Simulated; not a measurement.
# S4H8FeCl2, PBE +U: a self-consistent calculation at fixed positions

Program: an electronic-structure code (development build), plane waves with its own PAW datasets. The cell is a known structure type with other elements put in, at an estimated volume. It was generated, and needn't be a real material.

## Input

Lengths are in Å, energies in eV and positions fractional. Keys for the starting density, mixing and convergence are left out.

```yaml
crystal:
  lattice:
    - [4.97812771, 4.39149815, 0.0]
    - [4.97812771, -4.39149815, 0.0]
    - [1.25708696, 0.0, -4.53291486]
  atoms:
    - { symbol: S, position: [0.2477, 0.8489, 0.6113] }
    - { symbol: S, position: [0.1511, 0.7523, 0.3887] }
    - { symbol: S, position: [0.7523, 0.1511, 0.3887] }
    - { symbol: S, position: [0.8489, 0.2477, 0.6113] }
    - { symbol: H, position: [0.33, 0.988, 0.48] }
    - { symbol: H, position: [0.012, 0.67, 0.52] }
    - { symbol: H, position: [0.67, 0.012, 0.52] }
    - { symbol: H, position: [0.988, 0.33, 0.48] }
    - { symbol: Fe, position: [0.0, 0.0, 0.0], spin: 4.0 }
    - { symbol: Cl, position: [0.283, 0.283, 0.0] }
    - { symbol: Cl, position: [0.717, 0.717, 0.0] }
    - { symbol: H, position: [0.367, 0.729, 0.703] }
    - { symbol: H, position: [0.271, 0.633, 0.297] }
    - { symbol: H, position: [0.633, 0.271, 0.297] }
    - { symbol: H, position: [0.729, 0.367, 0.703] }
kpoints:
  mp_grid: { grid: [3, 3, 4], shift: [0.0, 0.0, 0.5] }
magnetization:
  spin_polarized: true
scf:
  occupations: { method: gaussian, width: 0.2553 }
  lower_state_search: "off"
hamiltonian:
  pseudopotentials: { kind: paw }
  xc: pbe
  hubbard:
    projectors: all-electron-ortho-atomic
    sites: [{ species: Fe, l: d, u_eff: 6.64 }]
basis:
  ecutwfc: 420
```

## Result

- Free energy: -10347.9073 eV per cell, -689.8605 eV per atom (its zero depends on the PAW datasets)
- Energy extrapolated to zero smearing: -10347.8233 eV per cell
- Valence electrons: 62
- k-points at the start of the run: 12
- Spin: collinear
- Total spin moment of the cell: about 3.2 μB

Electrons near each atom are the smooth valence density's integral over a sphere (radii in Å: S 1.32, H 0.66, Fe 1.40, Cl 1.28). The spheres may overlap, only waves up to 11 Å⁻¹ are summed, and the values aren't ionic charges. The spin moments are the program's own, from other spheres that don't overlap.

| Atom | Electrons | Spin moment, μB |
|---|---|---|
| S 1 | 7.21 | 0.00 |
| S 2 | 7.21 | 0.00 |
| S 3 | 7.21 | 0.00 |
| S 4 | 7.21 | 0.00 |
| H 5 | 1.01 | 0.01 |
| H 6 | 1.01 | 0.01 |
| H 7 | 1.01 | 0.01 |
| H 8 | 1.01 | 0.01 |
| Fe 9 | 15.40 | 2.75 |
| Cl 10 | 6.15 | 0.01 |
| Cl 11 | 6.15 | 0.01 |
| H 12 | 1.03 | 0.00 |
| H 13 | 1.03 | 0.00 |
| H 14 | 1.03 | 0.00 |
| H 15 | 1.03 | 0.00 |

Eigenvalues of the Hubbard occupation matrices (spin up; spin down):

- Fe 9 3d: 0.96 0.97 0.98 0.99 0.99; 0.02 0.04 0.07 0.94 0.94

Long-wave Fourier components of the smooth valence density, as its integral over the cell times exp(-iG·r), in electrons:

| h k l | d, Å | Re | Im |
|---|---|---|---|
| 0 1 0 | 6.478 | 17.6 | 0.00 |
| 1 0 0 | 6.478 | 17.6 | 0.00 |
| 1 1 0 | 4.797 | 19.2 | 0.00 |
| 0 0 1 | 4.533 | 7.85 | 0.00 |
| 1 -1 0 | 4.391 | 7.65 | 0.00 |
| 0 1 1 | 4.075 | 7.70 | 0.00 |
| 1 0 1 | 4.075 | 7.70 | 0.00 |
| 1 1 1 | 3.848 | 2.07 | 0.00 |
| 0 1 -1 | 3.434 | 7.05 | 0.00 |
| 1 0 -1 | 3.434 | 7.05 | 0.00 |
| 0 2 0 | 3.239 | -3.78 | 0.00 |
| 2 0 0 | 3.239 | -3.78 | 0.00 |
| 1 -1 1 | 3.154 | 28.1 | 0.00 |
| 1 -1 -1 | 3.154 | 28.1 | 0.00 |

This state isn't known to be the ground state.
